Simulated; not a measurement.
# Cs2Au2S2, r2SCAN: a self-consistent calculation at fixed positions

Program: an electronic-structure code (development build), plane waves with its own PAW datasets. The cell is a known structure type with other elements put in, at an estimated volume. It was generated, and needn't be a real material.

## Input

Lengths are in Å, energies in eV and positions fractional. Keys for the starting density, mixing and convergence are left out.

```yaml
crystal:
  lattice:
    - [3.288432, 4.094891, 0.0]
    - [3.288432, -4.094891, 0.0]
    - [0.0, 0.0, -6.802214]
  atoms:
    - { symbol: Cs, position: [0.373, 0.627, 0.75] }
    - { symbol: Cs, position: [0.627, 0.373, 0.25] }
    - { symbol: Au, position: [0.0, 0.0, 0.0] }
    - { symbol: Au, position: [0.0, 0.0, 0.5] }
    - { symbol: S, position: [0.792, 0.208, 0.75] }
    - { symbol: S, position: [0.208, 0.792, 0.25] }
kpoints:
  mp_grid: { grid: [4, 4, 3], shift: [0.0, 0.0, 0.0] }
magnetization:
  spin_polarized: false
scf:
  occupations: { method: fermi_dirac }
  lower_state_search: "off"
hamiltonian:
  pseudopotentials: { kind: paw }
  xc: r2scan
basis:
  ecutwfc: 500
```

## Result

- Free energy: -39515.6078 eV per cell, -6585.9346 eV per atom (its zero depends on the PAW datasets)
- Energy extrapolated to zero smearing: -39515.6078 eV per cell
- Valence electrons: 68
- k-points at the start of the run: 14
- Spin: not polarised

Electrons near each atom are the smooth valence density's integral over a sphere (radii in Å: Cs 1.40, Au 1.40, S 1.32). The spheres may overlap, only waves up to 11 Å⁻¹ are summed, and the values aren't ionic charges.

| Atom | Electrons |
|---|---|
| Cs 1 | 6.71 |
| Cs 2 | 6.71 |
| Au 3 | 17.87 |
| Au 4 | 17.87 |
| S 5 | 5.37 |
| S 6 | 5.37 |

Long-wave Fourier components of the smooth valence density, as its integral over the cell times exp(-iG·r), in electrons:

| h k l | d, Å | Re | Im |
|---|---|---|---|
| 0 1 0 | 5.128 | 26.1 | 0.00 |
| 1 0 0 | 5.128 | 26.1 | 0.00 |
| 1 -1 0 | 4.095 | 21.8 | 0.00 |
| 0 1 1 | 4.095 | 0.72 | 0.00 |
| 0 1 -1 | 4.095 | -0.72 | 0.00 |
| 1 0 1 | 4.095 | -0.72 | 0.00 |
| 1 0 -1 | 4.095 | 0.72 | 0.00 |
| 1 -1 1 | 3.508 | -11.1 | 0.00 |
| 1 -1 -1 | 3.508 | 11.1 | 0.00 |
| 0 0 2 | 3.401 | 11.9 | 0.00 |
| 1 1 0 | 3.288 | 38.1 | 0.00 |
| 0 1 2 | 2.834 | 24.8 | 0.00 |
| 0 1 -2 | 2.834 | 24.8 | 0.00 |
| 1 0 2 | 2.834 | 24.8 | 0.00 |

This state isn't known to be the ground state.
